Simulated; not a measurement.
# Pd2NdSi2, r2SCAN: a self-consistent calculation at fixed positions

Program: an electronic-structure code (development build), plane waves with its own PAW datasets. The cell is strained, with displaced atoms. It was generated, and needn't be a real material.

## Input

Lengths are in Å, energies in eV and positions fractional. Keys for the starting density, mixing and convergence are left out.

```yaml
crystal:
  lattice:
    - [-0.003492, 4.187448, -0.008722]
    - [4.210698, -0.003492, -0.002223]
    - [2.106218, 2.102241, -5.008492]
  atoms:
    - { symbol: Pd, position: [0.746005, 0.276503, 0.496291], spin: 1.0 }
    - { symbol: Pd, position: [0.212392, 0.7588, 0.483344], spin: 1.0 }
    - { symbol: Nd, position: [0.937657, 0.996776, 0.001833], spin: 3.0 }
    - { symbol: Si, position: [0.34367, 0.350971, 0.263371], spin: 0.0 }
    - { symbol: Si, position: [0.628294, 0.617973, 0.785207], spin: 0.0 }
kpoints:
  mp_grid: { grid: [5, 5, 4], shift: [0.0, 0.5, 0.0] }
magnetization:
  spin_polarized: true
scf:
  occupations: { method: fermi_dirac, width: 0.0238 }
hamiltonian:
  pseudopotentials: { kind: paw }
  xc: r2scan
basis:
  ecutwfc: 500
```

## Result

- Free energy: -22599.0951 eV per cell, -4519.8190 eV per atom (its zero depends on the PAW datasets)
- Energy extrapolated to zero smearing: -22599.0929 eV per cell
- Valence electrons: 58
- k-points at the start of the run: 51
- Spin: collinear
- Total spin moment of the cell: about 3.2 μB

Electrons near each atom are the smooth valence density's integral over a sphere (radii in Å: Pd 1.40, Nd 1.40, Si 1.40). The spheres may overlap, only waves up to 11 Å⁻¹ are summed, and the values aren't ionic charges. The spin moments are the program's own, from other spheres that don't overlap.

| Atom | Electrons | Spin moment, μB |
|---|---|---|
| Pd 1 | 17.58 | 0.00 |
| Pd 2 | 17.62 | 0.00 |
| Nd 3 | 11.51 | 3.08 |
| Si 4 | 3.85 | -0.01 |
| Si 5 | 3.60 | -0.01 |

Long-wave Fourier components of the smooth valence density, as its integral over the cell times exp(-iG·r), in electrons:

| h k l | d, Å | Re | Im |
|---|---|---|---|
| 0 0 1 | 5.003 | -19.8 | -2.14 |
| 0 1 1 | 3.882 | 8.20 | 0.11 |
| 0 1 0 | 3.880 | 4.50 | 0.11 |
| 1 0 1 | 3.869 | 0.85 | 2.61 |
| 1 0 0 | 3.857 | 8.39 | 3.46 |
| 1 -1 0 | 2.972 | -14.4 | -3.27 |
| 1 1 1 | 2.967 | -14.7 | 0.66 |
| 0 1 2 | 2.616 | 3.23 | -0.20 |
| 1 0 2 | 2.614 | 9.31 | 2.79 |
| 0 1 -1 | 2.613 | 6.50 | 0.34 |
| 1 0 -1 | 2.604 | 4.47 | 2.22 |
| 1 -1 1 | 2.557 | 24.1 | 7.83 |
| 1 1 2 | 2.556 | 24.5 | 4.75 |
| 1 -1 -1 | 2.553 | 24.6 | 5.49 |

This state isn't known to be the ground state. An open f shell has many self-consistent states, and a run often ends in a higher one.
